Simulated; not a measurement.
# GdAu, PBE +U with spin-orbit coupling: a self-consistent calculation at fixed positions

Program: an electronic-structure code (development build), plane waves with its own PAW datasets. The cell is a crystal's, with a point defect. It was generated, and needn't be a real material.

## Input

Lengths are in Å, energies in eV and positions fractional. Keys for the starting density, mixing and convergence are left out.

```yaml
crystal:
  lattice:
    - [3.582686, 0.006076, -0.000594]
    - [0.006076, 3.572448, -0.001648]
    - [-0.000594, -0.001648, 3.566103]
  atoms:
    - { symbol: Gd, position: [0.094523, 0.924601, 0.981877] }
    - { symbol: Au, position: [0.509093, 0.492595, 0.528734] }
kpoints:
  mp_grid: { grid: [5, 5, 5], shift: [0.5, 0.0, 0.0] }
magnetization:
  noncollinear: true
  spin_orbit: true
scf:
  occupations: { method: gaussian, width: 0.2245 }
hamiltonian:
  pseudopotentials: { kind: paw_fr }
  xc: pbe
  hubbard:
    projectors: all-electron-ortho-atomic
    sites: [{ species: Gd, l: f, u_eff: 3.85 }]
    double_counting: amf
basis:
  ecutwfc: 420
```

## Result

- Free energy: -22530.1243 eV per cell, -11265.0621 eV per atom (its zero depends on the PAW datasets)
- Energy extrapolated to zero smearing: -22530.0781 eV per cell
- Valence electrons: 37
- k-points at the start of the run: 63
- Spin: spinor wavefunctions, with every site's spin moment under 0.01 μB

Electrons near each atom are the smooth valence density's integral over a sphere (radii in Å: Gd 1.40, Au 1.40). The spheres may overlap, only waves up to 11 Å⁻¹ are summed, and the values aren't ionic charges.

| Atom | Electrons |
|---|---|
| Gd 1 | 15.98 |
| Au 2 | 17.96 |

Eigenvalues of the Hubbard occupation matrices (spin and orbital together):

- Gd 1 4f: 0.00 0.00 0.00 0.00 0.00 0.00 0.82 0.82 0.99 0.99 0.99 0.99 0.99 0.99

Long-wave Fourier components of the smooth valence density, as the integral over the cell of the density times exp(-iG·r), in electrons:

| h k l | d, Å | Re | Im |
|---|---|---|---|
| 1 0 0 | 3.583 | -3.44 | -6.02 |
| 0 1 0 | 3.572 | -2.69 | 4.90 |
| 0 0 1 | 3.566 | -1.23 | 3.79 |
| 1 1 0 | 2.534 | 18.8 | -1.18 |
| 1 0 -1 | 2.528 | 16.5 | -4.60 |
| 1 0 1 | 2.527 | 17.5 | -6.44 |
| 1 -1 0 | 2.525 | 14.0 | -8.84 |
| 0 1 -1 | 2.525 | 17.9 | 5.36 |
| 0 1 1 | 2.523 | 17.1 | 3.64 |
| 1 1 -1 | 2.067 | -0.37 | -2.87 |
| 1 1 1 | 2.065 | -0.16 | 1.35 |
| 1 -1 1 | 2.061 | -2.94 | -3.68 |
| 1 -1 -1 | 2.061 | -4.59 | -7.07 |
| 2 0 0 | 1.791 | 7.72 | -5.69 |

A later search on this cell and these settings reached a state 861 meV per atom lower, so the state above isn't the ground state.
